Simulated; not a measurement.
# FSnCu2, PBE0: a self-consistent calculation at fixed positions

Program: an electronic-structure code (development build), plane waves with its own PAW datasets. The cell is a known structure type with other elements put in, then strained and with its atoms displaced. It was generated, and needn't be a real material.

## Input

Lengths are in Å, energies in eV and positions fractional. Keys for the starting density, mixing and convergence are left out.

```yaml
crystal:
  lattice:
    - [0.00238, 3.0668, 3.114151]
    - [3.105552, -0.006156, 3.122687]
    - [3.103024, 3.072808, -0.003627]
  atoms:
    - { symbol: F, position: [0.491644, 0.485938, 0.519016] }
    - { symbol: Sn, position: [0.995084, 0.017214, 0.001019] }
    - { symbol: Cu, position: [0.288609, 0.23314, 0.254837], spin: 1.0 }
    - { symbol: Cu, position: [0.763056, 0.729825, 0.744354], spin: 1.0 }
kpoints:
  mp_grid: { grid: [3, 3, 3], shift: [0, 0, 0] }
magnetization:
  spin_polarized: true
scf:
  occupations: { method: gaussian, width: 0.0529 }
hamiltonian:
  pseudopotentials: { kind: paw }
  xc: pbe0
basis:
  ecutwfc: 420
```

## Result

The hybrid ran on the mesh above. Its free energy and density were then corrected to a 5×5×5 mesh, by adding the change that a PBE run showed between the two meshes.

- Free energy: -20081.9926 eV per cell, -5020.4982 eV per atom (its zero depends on the PAW datasets)
- Valence electrons: 59
- k-points at the start of the run: 14
- Spin: collinear
- Total spin moment of the cell: about 0.2 μB

Electrons near each atom are the smooth valence density's integral over a sphere (radii in Å: F 0.96, Sn 1.40, Cu 1.40). The spheres may overlap, only waves up to 11 Å⁻¹ are summed, and the values aren't ionic charges. The spin moments are the program's own, from other spheres that don't overlap.

| Atom | Electrons | Spin moment, μB |
|---|---|---|
| F 1 | 6.65 | 0.04 |
| Sn 2 | 12.23 | 0.03 |
| Cu 3 | 18.42 | 0.01 |
| Cu 4 | 18.42 | 0.01 |

Long-wave Fourier components of the smooth valence density, as its integral over the cell times exp(-iG·r), in electrons:

| h k l | d, Å | Re | Im |
|---|---|---|---|
| 0 1 0 | 3.584 | 2.95 | -1.57 |
| 0 0 1 | 3.581 | 2.31 | 0.64 |
| 1 1 1 | 3.575 | 7.13 | -1.06 |
| 1 0 0 | 3.571 | 0.80 | 0.40 |
| 1 1 0 | 3.120 | -15.6 | 1.49 |
| 0 1 1 | 3.103 | -15.5 | -4.66 |
| 1 0 1 | 3.073 | -15.0 | 4.51 |
| 1 2 1 | 2.202 | 34.5 | 1.14 |
| 1 0 -1 | 2.199 | 34.4 | -3.05 |
| 0 1 -1 | 2.194 | 34.5 | 3.10 |
| 2 1 1 | 2.185 | 33.7 | -4.87 |
| 1 -1 0 | 2.183 | 33.6 | -6.06 |
| 1 1 2 | 2.183 | 34.3 | -1.94 |
| 1 2 0 | 1.881 | 3.27 | -1.56 |

This state isn't known to be the ground state.
